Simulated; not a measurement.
# Ga2Ca2N2F, PBE: a self-consistent calculation at fixed positions

Program: an electronic-structure code (development build), plane waves with its own PAW datasets. The cell is a crystal's, with a point defect. It was generated, and needn't be a real material.

## Input

Lengths are in Å, energies in eV and positions fractional. Keys for the starting density, mixing and convergence are left out.

```yaml
crystal:
  lattice:
    - [3.740376, 0.016221, -0.122863]
    - [0.016221, 3.707516, 0.039771]
    - [-0.260113, 0.084198, 7.995249]
  atoms:
    - { symbol: Ga, position: [0.993245, 0.478176, 0.110924] }
    - { symbol: Ga, position: [0.535198, 0.972851, 0.917288] }
    - { symbol: Ca, position: [0.060709, 0.496874, 0.657493] }
    - { symbol: Ca, position: [0.526308, 0.986504, 0.354697] }
    - { symbol: "N", position: [0.995148, 0.473283, 0.342675] }
    - { symbol: "N", position: [0.500779, 0.94087, 0.687035] }
    - { symbol: F, position: [0.574712, 0.524171, 0.975803] }
kpoints:
  mp_grid: { grid: [5, 5, 3], shift: [0.0, 0.5, 0.5] }
magnetization:
  spin_polarized: false
scf:
  occupations: { method: fermi_dirac }
  lower_state_search: "off"
hamiltonian:
  pseudopotentials: { kind: paw }
  xc: pbe
basis:
  ecutwfc: 420
```

## Result

- Free energy: -12777.1835 eV per cell, -1825.3119 eV per atom (its zero depends on the PAW datasets)
- Energy extrapolated to zero smearing: -12777.1602 eV per cell
- Valence electrons: 63
- k-points at the start of the run: 38
- Spin: not polarised

Electrons near each atom are the smooth valence density's integral over a sphere (radii in Å: Ga 1.40, Ca 1.40, N 1.02, F 0.96). The spheres may overlap, only waves up to 11 Å⁻¹ are summed, and the values aren't ionic charges.

| Atom | Electrons |
|---|---|
| Ga 1 | 12.62 |
| Ga 2 | 13.08 |
| Ca 3 | 8.51 |
| Ca 4 | 8.45 |
| N 5 | 4.77 |
| N 6 | 4.79 |
| F 7 | 6.90 |

Long-wave Fourier components of the smooth valence density, as its integral over the cell times exp(-iG·r), in electrons:

| h k l | d, Å | Re | Im |
|---|---|---|---|
| 0 0 1 | 7.981 | 11.6 | 0.08 |
| 0 0 2 | 3.990 | 3.67 | 1.65 |
| 1 0 0 | 3.734 | -5.33 | 3.98 |
| 0 1 0 | 3.707 | -5.94 | 2.40 |
| 1 0 -1 | 3.471 | -7.47 | 14.1 |
| 0 1 1 | 3.390 | -7.27 | 7.17 |
| 0 1 -1 | 3.334 | -1.07 | -5.57 |
| 1 0 1 | 3.300 | -4.10 | -3.54 |
| 1 0 -2 | 2.820 | -1.97 | 25.3 |
| 0 1 2 | 2.746 | -3.93 | 19.4 |
| 0 1 -2 | 2.687 | -0.22 | -18.1 |
| 0 0 3 | 2.660 | 16.4 | 0.37 |
| 1 1 0 | 2.644 | -28.2 | -3.53 |
| 1 0 2 | 2.642 | -11.1 | -17.1 |

This state isn't known to be the ground state.
